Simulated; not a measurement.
# Ti4C2S2, r2SCAN: a self-consistent calculation at fixed positions

Program: an electronic-structure code (development build), plane waves with its own PAW datasets. The cell is strained, with displaced atoms. It was generated, and needn't be a real material.

## Input

Lengths are in Å, energies in eV and positions fractional. Keys for the starting density, mixing and convergence are left out.

```yaml
crystal:
  lattice:
    - [1.64955, 2.716638, 0.036503]
    - [-1.588763, 2.681543, 0.043823]
    - [-0.02554, 0.161813, 11.074691]
  atoms:
    - { symbol: Ti, position: [0.384324, 0.238579, 0.08986] }
    - { symbol: Ti, position: [0.653086, 0.686102, 0.596036] }
    - { symbol: Ti, position: [0.285444, 0.389766, 0.390974] }
    - { symbol: Ti, position: [0.744556, 0.625668, 0.905773] }
    - { symbol: C, position: [0.94618, 0.009637, 0.995134] }
    - { symbol: C, position: [0.958955, 0.030116, 0.5117] }
    - { symbol: S, position: [0.623256, 0.722637, 0.227474] }
    - { symbol: S, position: [0.279255, 0.32144, 0.745121] }
kpoints:
  mp_grid: { grid: [6, 7, 2], shift: [0.0, 0.0, 0.0] }
magnetization:
  spin_polarized: false
scf:
  occupations: { method: fermi_dirac, width: 0.0153 }
  lower_state_search: "off"
hamiltonian:
  pseudopotentials: { kind: paw }
  xc: r2scan
basis:
  ecutwfc: 500
```

## Result

- Free energy: -12340.9314 eV per cell, -1542.6164 eV per atom (its zero depends on the PAW datasets)
- Energy extrapolated to zero smearing: -12340.9300 eV per cell
- Valence electrons: 68
- k-points at the start of the run: 44
- Spin: not polarised

Electrons near each atom are the smooth valence density's integral over a sphere (radii in Å: Ti 1.40, C 1.06, S 1.32). The spheres may overlap, only waves up to 11 Å⁻¹ are summed, and the values aren't ionic charges.

| Atom | Electrons |
|---|---|
| Ti 1 | 11.94 |
| Ti 2 | 11.60 |
| Ti 3 | 11.07 |
| Ti 4 | 11.70 |
| C 5 | 4.23 |
| C 6 | 4.00 |
| S 7 | 5.82 |
| S 8 | 5.68 |

Long-wave Fourier components of the smooth valence density, as its integral over the cell times exp(-iG·r), in electrons:

| h k l | d, Å | Re | Im |
|---|---|---|---|
| 0 0 1 | 11.071 | 1.52 | -0.03 |
| 0 0 2 | 5.535 | 11.5 | -1.25 |
| 0 0 3 | 3.690 | 2.11 | 1.19 |
| 1 0 0 | 2.804 | -8.61 | 1.94 |
| 0 0 4 | 2.768 | -11.9 | -1.17 |
| 0 1 0 | 2.749 | -9.03 | -0.40 |
| 1 0 1 | 2.725 | -10.2 | 5.58 |
| 1 0 -1 | 2.711 | 9.33 | 0.02 |
| 1 1 0 | 2.698 | -14.7 | 0.35 |
| 0 1 1 | 2.680 | -5.55 | -4.35 |
| 0 1 -1 | 2.656 | 10.8 | -1.32 |
| 1 1 1 | 2.639 | 6.22 | -0.24 |
| 1 1 -1 | 2.603 | -11.6 | 0.52 |
| 1 0 2 | 2.512 | 3.19 | 9.31 |

This state isn't known to be the ground state.
